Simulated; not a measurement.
# Si8RuSc2, r2SCAN: a self-consistent calculation at fixed positions

Program: an electronic-structure code (development build), plane waves with its own PAW datasets. The cell is a known structure type with other elements put in, at an estimated volume. It was generated, and needn't be a real material.

## Input

Lengths are in Å, energies in eV and positions fractional. Keys for the starting density, mixing and convergence are left out.

```yaml
crystal:
  lattice:
    - [4.038682, 0.0, 0.0]
    - [0.0, 4.038682, 0.0]
    - [0.0, 0.0, 10.404106]
  atoms:
    - { symbol: Si, position: [0.0, 0.5, 0.882] }
    - { symbol: Si, position: [0.5, 0.0, 0.882] }
    - { symbol: Si, position: [0.0, 0.5, 0.118] }
    - { symbol: Si, position: [0.5, 0.0, 0.118] }
    - { symbol: Si, position: [0.0, 0.5, 0.5] }
    - { symbol: Si, position: [0.5, 0.0, 0.5] }
    - { symbol: Ru, position: [0.0, 0.0, 0.0] }
    - { symbol: Sc, position: [0.0, 0.0, 0.6921] }
    - { symbol: Sc, position: [0.0, 0.0, 0.3079] }
    - { symbol: Si, position: [0.5, 0.5, 0.704] }
    - { symbol: Si, position: [0.5, 0.5, 0.296] }
kpoints:
  mp_grid: { grid: [5, 5, 2], shift: [0.5, 0.5, 0.5] }
magnetization:
  spin_polarized: false
scf:
  occupations: { method: fermi_dirac, width: 0.0236 }
  lower_state_search: "off"
hamiltonian:
  pseudopotentials: { kind: paw }
  xc: r2scan
basis:
  ecutwfc: 500
```

## Result

- Free energy: -15286.1256 eV per cell, -1389.6478 eV per atom (its zero depends on the PAW datasets)
- Energy extrapolated to zero smearing: -15286.1241 eV per cell
- Valence electrons: 70
- k-points at the start of the run: 6
- Spin: not polarised

Electrons near each atom are the smooth valence density's integral over a sphere (radii in Å: Si 1.40, Ru 1.40, Sc 1.40). The spheres may overlap, only waves up to 11 Å⁻¹ are summed, and the values aren't ionic charges.

| Atom | Electrons |
|---|---|
| Si 1 | 3.72 |
| Si 2 | 3.72 |
| Si 3 | 3.72 |
| Si 4 | 3.72 |
| Si 5 | 3.23 |
| Si 6 | 3.23 |
| Ru 7 | 16.14 |
| Sc 8 | 9.71 |
| Sc 9 | 9.71 |
| Si 10 | 3.31 |
| Si 11 | 3.31 |

Long-wave Fourier components of the smooth valence density, as its integral over the cell times exp(-iG·r), in electrons:

| h k l | d, Å | Re | Im |
|---|---|---|---|
| 0 0 1 | 10.404 | 9.24 | 0.00 |
| 0 0 2 | 5.202 | 1.92 | 0.00 |
| 0 1 0 | 4.039 | 23.7 | 0.00 |
| 1 0 0 | 4.039 | 23.7 | 0.00 |
| 0 1 1 | 3.765 | 7.25 | 0.00 |
| 0 1 -1 | 3.765 | 7.25 | 0.00 |
| 1 0 1 | 3.765 | 7.25 | 0.00 |
| 1 0 -1 | 3.765 | 7.25 | 0.00 |
| 0 0 3 | 3.468 | 19.1 | 0.00 |
| 0 1 2 | 3.190 | 2.53 | 0.00 |
| 0 1 -2 | 3.190 | 2.53 | 0.00 |
| 1 0 2 | 3.190 | 2.53 | 0.00 |
| 1 0 -2 | 3.190 | 2.53 | 0.00 |
| 1 1 0 | 2.856 | 17.6 | 0.00 |

This state isn't known to be the ground state.
